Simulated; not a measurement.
# In3Ce3Pd3, PBE: a self-consistent calculation at fixed positions

Program: an electronic-structure code (development build), plane waves with its own PAW datasets. The cell is strained, with displaced atoms. It was generated, and needn't be a real material.

## Input

Lengths are in Å, energies in eV and positions fractional. Keys for the starting density, mixing and convergence are left out.

```yaml
crystal:
  lattice:
    - [3.863496, 6.740874, 0.05307]
    - [-3.872124, 6.745856, -0.111189]
    - [0.085694, -0.017506, 4.021873]
  atoms:
    - { symbol: In, position: [0.313275, 0.712181, 0.503933] }
    - { symbol: In, position: [0.763164, 0.977398, 0.328233] }
    - { symbol: In, position: [0.028062, 0.277007, 0.555588] }
    - { symbol: Ce, position: [0.623221, 0.386704, 0.024328] }
    - { symbol: Ce, position: [0.428647, 0.95363, 0.92489] }
    - { symbol: Ce, position: [0.008832, 0.53313, 0.020168] }
    - { symbol: Pd, position: [0.36241, 0.300091, 0.356008] }
    - { symbol: Pd, position: [0.708976, 0.664272, 0.523404] }
    - { symbol: Pd, position: [0.964379, 0.040797, 0.003733] }
kpoints:
  mp_grid: { grid: [3, 3, 5], shift: [0.0, 0.0, 0.5] }
magnetization:
  spin_polarized: false
scf:
  occupations: { method: fermi_dirac }
  lower_state_search: "off"
hamiltonian:
  pseudopotentials: { kind: paw }
  xc: pbe
basis:
  ecutwfc: 420
```

## Result

- Free energy: -57441.2936 eV per cell, -6382.3660 eV per atom (its zero depends on the PAW datasets)
- Energy extrapolated to zero smearing: -57440.9911 eV per cell
- Valence electrons: 129
- k-points at the start of the run: 23
- Spin: not polarised

Electrons near each atom are the smooth valence density's integral over a sphere (radii in Å: In 1.40, Ce 1.40, Pd 1.40). The spheres may overlap, only waves up to 11 Å⁻¹ are summed, and the values aren't ionic charges.

| Atom | Electrons |
|---|---|
| In 1 | 11.53 |
| In 2 | 11.80 |
| In 3 | 11.78 |
| Ce 4 | 9.45 |
| Ce 5 | 9.41 |
| Ce 6 | 9.54 |
| Pd 7 | 17.36 |
| Pd 8 | 17.48 |
| Pd 9 | 17.48 |

Long-wave Fourier components of the smooth valence density, as its integral over the cell times exp(-iG·r), in electrons:

| h k l | d, Å | Re | Im |
|---|---|---|---|
| 1 1 0 | 6.743 | -3.75 | -4.04 |
| 0 1 0 | 6.710 | 1.56 | -5.78 |
| 1 0 0 | 6.704 | 3.01 | 7.88 |
| 0 0 1 | 4.019 | -11.6 | -13.0 |
| 1 2 0 | 3.888 | 26.8 | 6.28 |
| 2 1 0 | 3.884 | 12.3 | -8.98 |
| 1 -1 0 | 3.865 | 20.5 | 12.5 |
| 0 1 -1 | 3.512 | 25.0 | -6.57 |
| 1 0 1 | 3.498 | 13.7 | 8.94 |
| 1 1 -1 | 3.466 | -5.11 | 3.25 |
| 1 1 1 | 3.439 | 39.1 | 5.69 |
| 1 0 -1 | 3.398 | 12.8 | -2.35 |
| 0 1 1 | 3.387 | 7.15 | -10.9 |
| 2 2 0 | 3.372 | 10.6 | 4.35 |

This state isn't known to be the ground state.
